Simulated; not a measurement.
# BiSe, r2SCAN: a self-consistent calculation at fixed positions

Program: an electronic-structure code (development build), plane waves with its own PAW datasets. The cell is a known structure type with other elements put in, at an estimated volume. It was generated, and needn't be a real material.

## Input

Lengths are in Å, energies in eV and positions fractional. Keys for the starting density, mixing and convergence are left out.

```yaml
crystal:
  lattice:
    - [0.0, 3.053506, 3.053506]
    - [3.053506, 0.0, 3.053506]
    - [3.053506, 3.053506, 0.0]
  atoms:
    - { symbol: Bi, position: [0.0, 0.0, 0.0] }
    - { symbol: Se, position: [0.25, 0.25, 0.25] }
kpoints:
  mp_grid: { grid: [5, 5, 5], shift: [0.0, 0.0, 0.0] }
magnetization:
  spin_polarized: false
scf:
  occupations: { method: fermi_dirac }
  lower_state_search: "off"
hamiltonian:
  pseudopotentials: { kind: paw }
  xc: r2scan
basis:
  ecutwfc: 500
```

## Result

- Free energy: -17887.8507 eV per cell, -8943.9253 eV per atom (its zero depends on the PAW datasets)
- Energy extrapolated to zero smearing: -17887.8329 eV per cell
- Valence electrons: 31
- k-points at the start of the run: 10
- Spin: not polarised

Electrons near each atom are the smooth valence density's integral over a sphere (radii in Å: Bi 1.40, Se 1.40). The spheres may overlap, only waves up to 11 Å⁻¹ are summed, and the values aren't ionic charges.

| Atom | Electrons |
|---|---|
| Bi 1 | 12.95 |
| Se 2 | 15.24 |

Long-wave Fourier components of the smooth valence density, as the integral over the cell of the density times exp(-iG·r), in electrons:

| h k l | d, Å | Re | Im |
|---|---|---|---|
| 0 1 0 | 3.526 | 9.16 | -12.0 |
| 1 0 0 | 3.526 | 9.16 | -12.0 |
| 1 1 1 | 3.526 | 9.16 | 12.0 |
| 0 0 1 | 3.526 | 9.16 | -12.0 |
| 0 1 1 | 3.054 | -3.00 | 0.00 |
| 1 0 1 | 3.054 | -3.00 | 0.00 |
| 1 1 0 | 3.054 | -3.00 | 0.00 |
| 1 2 1 | 2.159 | 13.5 | 0.00 |
| 2 1 1 | 2.159 | 13.5 | 0.00 |
| 0 1 -1 | 2.159 | 13.5 | 0.00 |
| 1 0 -1 | 2.159 | 13.5 | 0.00 |
| 1 1 2 | 2.159 | 13.5 | 0.00 |
| 1 -1 0 | 2.159 | 13.5 | 0.00 |
| 1 2 2 | 1.841 | 3.72 | -7.12 |

This state isn't known to be the ground state.
